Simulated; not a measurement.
# B4COCl6, a composed functional: a self-consistent calculation at fixed positions

Program: an electronic-structure code (development build), plane waves with its own PAW datasets. The cell is a known structure type with other elements put in, at an estimated volume, with no exact symmetry. It was generated, and needn't be a real material.

## Input

Lengths are in Å, energies in eV and positions fractional. Keys for the starting density, mixing and convergence are left out.

```yaml
crystal:
  lattice:
    - [5.54184693, 3.20095946, 2.69930613]
    - [-5.45744874, 3.29814, 2.38953182]
    - [0.1263596, -6.52897521, 2.58244694]
  atoms:
    - { symbol: B, position: [0.282181, 0.273872, 0.264472] }
    - { symbol: B, position: [0.316735, 0.302219, 0.075541] }
    - { symbol: B, position: [0.049255, 0.304111, 0.303547] }
    - { symbol: B, position: [0.310119, 0.076441, 0.323313] }
    - { symbol: C, position: [0.50618, 0.499522, 0.503454] }
    - { symbol: O, position: [0.650389, 0.655644, 0.643979] }
    - { symbol: Cl, position: [0.107992, 0.128509, 0.794111] }
    - { symbol: Cl, position: [0.795729, 0.123702, 0.121398] }
    - { symbol: Cl, position: [0.120485, 0.808489, 0.129758] }
    - { symbol: Cl, position: [0.541178, 0.543009, 0.083539] }
    - { symbol: Cl, position: [0.079584, 0.539102, 0.545155] }
    - { symbol: Cl, position: [0.543259, 0.077083, 0.532115] }
kpoints:
  mp_grid: { grid: [3, 3, 3], shift: [0.0, 0.5, 0.5] }
magnetization:
  spin_polarized: false
scf:
  occupations: { method: gaussian, width: 0.0375 }
  lower_state_search: "off"
hamiltonian:
  pseudopotentials: { kind: paw }
  xc:
    exchange: { pbe: { weight: 1.0, kappa: 0.925, mu: 0.2284 } }
    correlation: pbe
basis:
  ecutwfc: 420
```

## Result

- Free energy: -7945.0358 eV per cell, -662.0863 eV per atom (its zero depends on the PAW datasets)
- Energy extrapolated to zero smearing: -7945.0358 eV per cell
- Valence electrons: 64
- k-points at the start of the run: 14
- Spin: not polarised

Electrons near each atom are the smooth valence density's integral over a sphere (radii in Å: B 1.15, C 1.06, O 0.95, Cl 1.28). The spheres may overlap, only waves up to 11 Å⁻¹ are summed, and the values aren't ionic charges.

| Atom | Electrons |
|---|---|
| B 1 | 3.77 |
| B 2 | 3.26 |
| B 3 | 3.34 |
| B 4 | 3.37 |
| C 5 | 4.86 |
| O 6 | 5.98 |
| Cl 7 | 6.30 |
| Cl 8 | 6.42 |
| Cl 9 | 6.39 |
| Cl 10 | 6.25 |
| Cl 11 | 6.30 |
| Cl 12 | 6.27 |

Long-wave Fourier components of the smooth valence density, as its integral over the cell times exp(-iG·r), in electrons:

| h k l | d, Å | Re | Im |
|---|---|---|---|
| 1 0 0 | 6.101 | -2.30 | -4.84 |
| 0 0 1 | 6.052 | -3.09 | -6.33 |
| 0 1 0 | 5.853 | -2.05 | -5.98 |
| 0 1 -1 | 5.648 | 8.71 | 0.03 |
| 1 0 -1 | 5.564 | 8.86 | -0.95 |
| 1 -1 0 | 5.493 | 8.90 | 0.47 |
| 1 -1 1 | 4.182 | 6.27 | 3.95 |
| 1 1 -1 | 4.108 | 7.56 | 4.20 |
| 1 -1 -1 | 3.961 | 8.38 | -3.59 |
| 1 0 1 | 3.626 | 1.17 | -0.78 |
| 1 1 0 | 3.558 | 1.26 | -1.81 |
| 0 1 1 | 3.500 | 0.89 | -2.22 |
| 0 1 -2 | 3.369 | -13.9 | -1.55 |
| 2 -1 0 | 3.318 | -14.0 | 1.58 |

This state isn't known to be the ground state.
